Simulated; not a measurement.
# Sn2Pd4, r2SCAN: a self-consistent calculation at fixed positions

Program: an electronic-structure code (development build), plane waves with its own PAW datasets. The cell is a known structure type with other elements put in, at an estimated volume. It was generated, and needn't be a real material.

## Input

Lengths are in Å, energies in eV and positions fractional. Keys for the starting density, mixing and convergence are left out.

```yaml
crystal:
  lattice:
    - [4.425026, 0.0, 0.0]
    - [-2.212513, 3.832189, 0.0]
    - [0.0, 0.0, 5.555397]
  atoms:
    - { symbol: Sn, position: [0.3333, 0.6667, 0.25] }
    - { symbol: Sn, position: [0.6666, 0.3333, 0.75] }
    - { symbol: Pd, position: [0.3333, 0.6667, 0.75] }
    - { symbol: Pd, position: [0.6666, 0.3333, 0.25] }
    - { symbol: Pd, position: [0.0, 0.0, 0.0] }
    - { symbol: Pd, position: [0.0, 0.0, 0.5] }
kpoints:
  mp_grid: { grid: [5, 5, 3], shift: [0.0, 0.0, 0.5] }
magnetization:
  spin_polarized: false
scf:
  occupations: { method: fermi_dirac }
  lower_state_search: "off"
hamiltonian:
  pseudopotentials: { kind: paw }
  xc: r2scan
basis:
  ecutwfc: 500
```

## Result

- Free energy: -40023.0795 eV per cell, -6670.5133 eV per atom (its zero depends on the PAW datasets)
- Energy extrapolated to zero smearing: -40023.0400 eV per cell
- Valence electrons: 100
- k-points at the start of the run: 18
- Spin: not polarised

Electrons near each atom are the smooth valence density's integral over a sphere (radii in Å: Sn 1.40, Pd 1.40). The spheres may overlap, only waves up to 11 Å⁻¹ are summed, and the values aren't ionic charges.

| Atom | Electrons |
|---|---|
| Sn 1 | 12.49 |
| Sn 2 | 12.49 |
| Pd 3 | 17.63 |
| Pd 4 | 17.63 |
| Pd 5 | 17.41 |
| Pd 6 | 17.41 |

Long-wave Fourier components of the smooth valence density, as its integral over the cell times exp(-iG·r), in electrons:

| h k l | d, Å | Re | Im |
|---|---|---|---|
| 0 1 0 | 3.832 | 3.99 | 0.00 |
| 1 0 0 | 3.832 | 3.97 | -0.01 |
| 1 -1 0 | 3.832 | 3.97 | -0.01 |
| 0 1 1 | 3.155 | -6.35 | 0.00 |
| 0 1 -1 | 3.155 | 6.35 | 0.00 |
| 1 0 1 | 3.155 | 6.35 | 0.00 |
| 1 0 -1 | 3.155 | -6.35 | 0.00 |
| 1 -1 1 | 3.155 | -6.35 | 0.00 |
| 1 -1 -1 | 3.155 | 6.35 | 0.00 |
| 0 0 2 | 2.778 | -15.2 | 0.00 |
| 0 1 2 | 2.249 | 32.2 | 0.00 |
| 0 1 -2 | 2.249 | 32.2 | 0.00 |
| 1 0 2 | 2.249 | 32.2 | 0.00 |
| 1 0 -2 | 2.249 | 32.2 | 0.00 |

This state isn't known to be the ground state.
